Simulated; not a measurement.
# Br, r2SCAN: a self-consistent calculation at fixed positions

Program: an electronic-structure code (development build), plane waves with its own PAW datasets. The system is an isolated atom, molecule or cluster in a periodic box.

## Input

Lengths are in Å, energies in eV and positions fractional. Keys for the starting density, mixing and convergence are left out.

```yaml
crystal:
  lattice:
    - [10.332608, 0.0, 0.0]
    - [0.0, 8.766589, 0.0]
    - [0.0, 0.0, 11.99348]
  atoms:
    - { symbol: Br, position: [0.522712, 0.887588, 0.371198] }
kpoints:
  mp_grid: { grid: [1, 1, 1], shift: [0.0, 0.0, 0.0] }
magnetization:
  spin_polarized: false
scf:
  occupations: { method: fermi_dirac }
  lower_state_search: "off"
hamiltonian:
  pseudopotentials: { kind: paw }
  xc: r2scan
basis:
  ecutwfc: 500
```

## Result

- Free energy: -2791.2792 eV per cell, -2791.2792 eV per atom (its zero depends on the PAW datasets)
- Energy extrapolated to zero smearing: -2791.1441 eV per cell
- Valence electrons: 7
- k-points at the start of the run: 1
- Spin: not polarised

Electrons near each atom are the smooth valence density's integral over a sphere (radii in Å: Br 1.40). The spheres may overlap, only waves up to 11 Å⁻¹ are summed, and the values aren't ionic charges.

| Atom | Electrons |
|---|---|
| Br 1 | 5.72 |

Long-wave Fourier components of the smooth valence density, as its integral over the cell times exp(-iG·r), in electrons:

| h k l | d, Å | Re | Im |
|---|---|---|---|
| 0 0 1 | 11.993 | -4.55 | -4.78 |
| 1 0 0 | 10.333 | -6.40 | 0.92 |
| 0 1 0 | 8.767 | 4.77 | 4.07 |
| 1 0 1 | 7.828 | 4.79 | 3.77 |
| 1 0 -1 | 7.828 | 3.54 | -4.97 |
| 0 1 1 | 7.077 | -0.33 | -5.90 |
| 0 1 -1 | 7.077 | -5.88 | 0.61 |
| 1 1 0 | 6.685 | -4.90 | -3.10 |
| 1 -1 0 | 6.685 | -3.83 | 4.35 |
| 0 0 2 | 5.997 | -0.27 | 5.53 |
| 1 1 1 | 5.839 | 1.08 | 5.36 |
| 1 1 -1 | 5.839 | 5.31 | -1.33 |
| 1 -1 1 | 5.839 | 5.46 | -0.22 |
| 1 -1 -1 | 5.839 | -0.48 | -5.45 |

This state isn't known to be the ground state.
